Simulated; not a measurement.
# TiO2C2S2, LDA with spin-orbit coupling: a self-consistent calculation at fixed positions

Program: an electronic-structure code (development build), plane waves with its own PAW datasets. The cell is a known structure type with other elements put in, at an estimated volume. It was generated, and needn't be a real material.

## Input

Lengths are in Å, energies in eV and positions fractional. Keys for the starting density, mixing and convergence are left out.

```yaml
crystal:
  lattice:
    - [0.0, 3.92204638, 0.0]
    - [5.47383307, -1.96102319, 0.0]
    - [1.66245513, 0.0, -6.05698764]
  atoms:
    - { symbol: Ti, position: [0.0, 0.0, 0.0], spin: 1, spin_axis: [-0.08349, -0.99445, -0.06395] }
    - { symbol: O, position: [0.8555, 0.711, 0.8277] }
    - { symbol: O, position: [0.1445, 0.289, 0.1723] }
    - { symbol: C, position: [0.7535, 0.507, 0.7722] }
    - { symbol: C, position: [0.2465, 0.493, 0.2278] }
    - { symbol: S, position: [0.6257, 0.2514, 0.7279] }
    - { symbol: S, position: [0.3743, 0.7486, 0.2721] }
kpoints:
  mp_grid: { grid: [5, 4, 3], shift: [0.5, 0.0, 0.0] }
magnetization:
  noncollinear: true
  spin_orbit: true
scf:
  occupations: { method: fermi_dirac }
hamiltonian:
  pseudopotentials: { kind: paw_fr }
  xc: lda
basis:
  ecutwfc: 420
```

## Result

- Free energy: -5780.8479 eV per cell, -825.8354 eV per atom (its zero depends on the PAW datasets)
- Energy extrapolated to zero smearing: -5780.7572 eV per cell
- Valence electrons: 44
- k-points at the start of the run: 31
- Spin: spinor wavefunctions
- Total spin moment of the cell: about (-0.1, -1.1, -0.1) μB

Electrons near each atom are the smooth valence density's integral over a sphere (radii in Å: Ti 1.40, O 0.95, C 1.06, S 1.32). The spheres may overlap, only waves up to 11 Å⁻¹ are summed, and the values aren't ionic charges. The spin moments are the program's own, under a smooth weight round each atom that overlaps its neighbours', so an atom can show some of a neighbour's spin and they needn't add up to the total.

| Atom | Electrons | Spin moment (x, y, z), μB |
|---|---|---|
| Ti 1 | 10.78 | -0.05, -0.65, -0.04 |
| O 2 | 5.86 | 0.00, -0.05, 0.00 |
| O 3 | 5.86 | 0.00, -0.05, 0.00 |
| C 4 | 4.90 | -0.01, -0.07, 0.00 |
| C 5 | 4.90 | -0.01, -0.07, 0.00 |
| S 6 | 5.94 | 0.00, -0.03, 0.00 |
| S 7 | 5.94 | 0.00, -0.03, 0.00 |

Long-wave Fourier components of the smooth valence density, as its integral over the cell times exp(-iG·r), in electrons:

| h k l | d, Å | Re | Im |
|---|---|---|---|
| 0 0 1 | 6.057 | 15.1 | 0.00 |
| 0 1 0 | 5.279 | 0.72 | 0.00 |
| 0 1 1 | 4.633 | 6.47 | 0.00 |
| 1 0 0 | 3.676 | 9.68 | 0.00 |
| 1 -1 0 | 3.676 | 9.68 | 0.00 |
| 0 1 -1 | 3.542 | 8.37 | 0.00 |
| 1 0 1 | 3.280 | -4.36 | 0.00 |
| 1 -1 -1 | 3.280 | -4.36 | 0.00 |
| 0 0 2 | 3.029 | -6.78 | 0.00 |
| 1 0 -1 | 3.022 | 24.4 | 0.00 |
| 1 -1 1 | 3.022 | 24.4 | 0.00 |
| 0 1 2 | 2.991 | 4.39 | 0.00 |
| 0 2 1 | 2.695 | 7.77 | 0.00 |
| 0 2 0 | 2.639 | -0.76 | 0.00 |

This state isn't known to be the ground state.
